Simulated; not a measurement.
# Cu2Te2, r2SCAN: a self-consistent calculation at fixed positions

Program: an electronic-structure code (development build), plane waves with its own PAW datasets. The cell is a known structure type with other elements put in, at an estimated volume. It was generated, and needn't be a real material.

## Input

Lengths are in Å, energies in eV and positions fractional. Keys for the starting density, mixing and convergence are left out.

```yaml
crystal:
  lattice:
    - [5.75033018, 2.87516509, 2.87516509]
    - [2.87516509, 5.75033018, 2.87516509]
    - [2.87516509, 2.87516509, 5.75033018]
  atoms:
    - { symbol: Cu, position: [0.0, 0.0, 0.0], spin: 1.0 }
    - { symbol: Cu, position: [0.5, 0.5, 0.5], spin: 1.0 }
    - { symbol: Te, position: [0.25, 0.25, 0.25] }
    - { symbol: Te, position: [0.75, 0.75, 0.75] }
kpoints:
  mp_grid: { grid: [5, 5, 5], shift: [0.0, 0.0, 0.0] }
magnetization:
  spin_polarized: true
scf:
  occupations: { method: gaussian, width: 0.0191 }
hamiltonian:
  pseudopotentials: { kind: paw }
  xc: r2scan
basis:
  ecutwfc: 500
```

## Result

- Free energy: -27251.6802 eV per cell, -6812.9201 eV per atom (its zero depends on the PAW datasets)
- Energy extrapolated to zero smearing: -27251.6799 eV per cell
- Valence electrons: 70
- k-points at the start of the run: 19
- Spin: collinear, with every site's spin moment under 0.01 μB

Electrons near each atom are the smooth valence density's integral over a sphere (radii in Å: Cu 1.40, Te 1.40). The spheres may overlap, only waves up to 11 Å⁻¹ are summed, and the values aren't ionic charges.

| Atom | Electrons |
|---|---|
| Cu 1 | 18.19 |
| Cu 2 | 18.19 |
| Te 3 | 13.95 |
| Te 4 | 13.95 |

Long-wave Fourier components of the smooth valence density, as the integral over the cell of the density times exp(-iG·r), in electrons:

| h k l | d, Å | Re | Im |
|---|---|---|---|
| 0 1 1 | 3.320 | 10.0 | 0.00 |
| 1 0 1 | 3.320 | 10.0 | 0.00 |
| 1 1 0 | 3.320 | 10.0 | 0.00 |
| 2 2 2 | 3.320 | 9.99 | 0.00 |
| 1 1 2 | 2.875 | 46.5 | 0.00 |
| 1 2 1 | 2.875 | 46.5 | 0.00 |
| 2 1 1 | 2.875 | 46.5 | 0.00 |
| 1 0 -1 | 2.033 | 35.3 | 0.00 |
| 1 -1 0 | 2.033 | 35.3 | 0.00 |
| 0 1 -1 | 2.033 | 35.3 | 0.00 |
| 2 3 3 | 2.033 | 35.4 | 0.00 |
| 3 2 3 | 2.033 | 35.4 | 0.00 |
| 3 3 2 | 2.033 | 35.4 | 0.00 |
| 0 0 2 | 1.734 | 10.5 | 0.00 |

This state isn't known to be the ground state.
